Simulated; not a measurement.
# Cu2O4Rb2, r2SCAN: a self-consistent calculation at fixed positions

Program: an electronic-structure code (development build), plane waves with its own PAW datasets. The cell is a slab in vacuum. It was generated, and needn't be a real material.

## Input

Lengths are in Å, energies in eV and positions fractional. Keys for the starting density, mixing and convergence are left out.

```yaml
crystal:
  lattice:
    - [6.263984, 0.0, 0.0]
    - [1.599662, -4.281128, 0.0]
    - [0.0, 0.0, 16.586159]
  atoms:
    - { symbol: Cu, position: [0.0016, 0.997326, 0.041008] }
    - { symbol: Cu, position: [0.997885, 0.993995, 0.198568] }
    - { symbol: O, position: [0.796281, 0.100938, 0.118003] }
    - { symbol: O, position: [0.206078, 0.883543, 0.279427] }
    - { symbol: O, position: [0.203481, 0.891936, 0.119121] }
    - { symbol: O, position: [0.784072, 0.104507, 0.277647] }
    - { symbol: Rb, position: [0.386645, 0.311558, 0.041022] }
    - { symbol: Rb, position: [0.609979, 0.685066, 0.195309] }
kpoints:
  mp_grid: { grid: [3, 4, 1], shift: [0.5, 0.0, 0.0] }
magnetization:
  spin_polarized: false
scf:
  occupations: { method: fermi_dirac }
  lower_state_search: "off"
hamiltonian:
  pseudopotentials: { kind: paw }
  xc: r2scan
basis:
  ecutwfc: 500
```

## Result

- Free energy: -22083.7892 eV per cell, -2760.4736 eV per atom (its zero depends on the PAW datasets)
- Energy extrapolated to zero smearing: -22083.6382 eV per cell
- Valence electrons: 80
- k-points at the start of the run: 7
- Spin: not polarised

Electrons near each atom are the smooth valence density's integral over a sphere (radii in Å: Cu 1.40, O 0.95, Rb 1.40). The spheres may overlap, only waves up to 11 Å⁻¹ are summed, and the values aren't ionic charges.

| Atom | Electrons |
|---|---|
| Cu 1 | 19.36 |
| Cu 2 | 20.11 |
| O 3 | 5.73 |
| O 4 | 5.38 |
| O 5 | 5.73 |
| O 6 | 5.41 |
| Rb 7 | 7.50 |
| Rb 8 | 7.52 |

Long-wave Fourier components of the smooth valence density, as its integral over the cell times exp(-iG·r), in electrons:

| h k l | d, Å | Re | Im |
|---|---|---|---|
| 0 0 1 | 16.586 | 41.8 | -53.1 |
| 0 0 2 | 8.293 | -7.97 | -36.4 |
| 1 0 0 | 5.868 | 30.1 | 0.06 |
| 1 0 1 | 5.532 | 20.5 | -22.1 |
| 1 0 -1 | 5.532 | 14.1 | 16.4 |
| 0 0 3 | 5.529 | -3.93 | -3.19 |
| 1 0 2 | 4.790 | -0.51 | -22.1 |
| 1 0 -2 | 4.790 | -1.90 | 7.88 |
| 0 1 0 | 4.281 | 44.5 | 1.34 |
| 1 1 0 | 4.236 | 46.0 | 1.63 |
| 0 0 4 | 4.146 | 14.2 | -6.46 |
| 0 1 1 | 4.145 | 27.3 | -33.0 |
| 0 1 -1 | 4.145 | 18.0 | 27.3 |
| 1 1 1 | 4.104 | 20.9 | -27.5 |

This state isn't known to be the ground state.
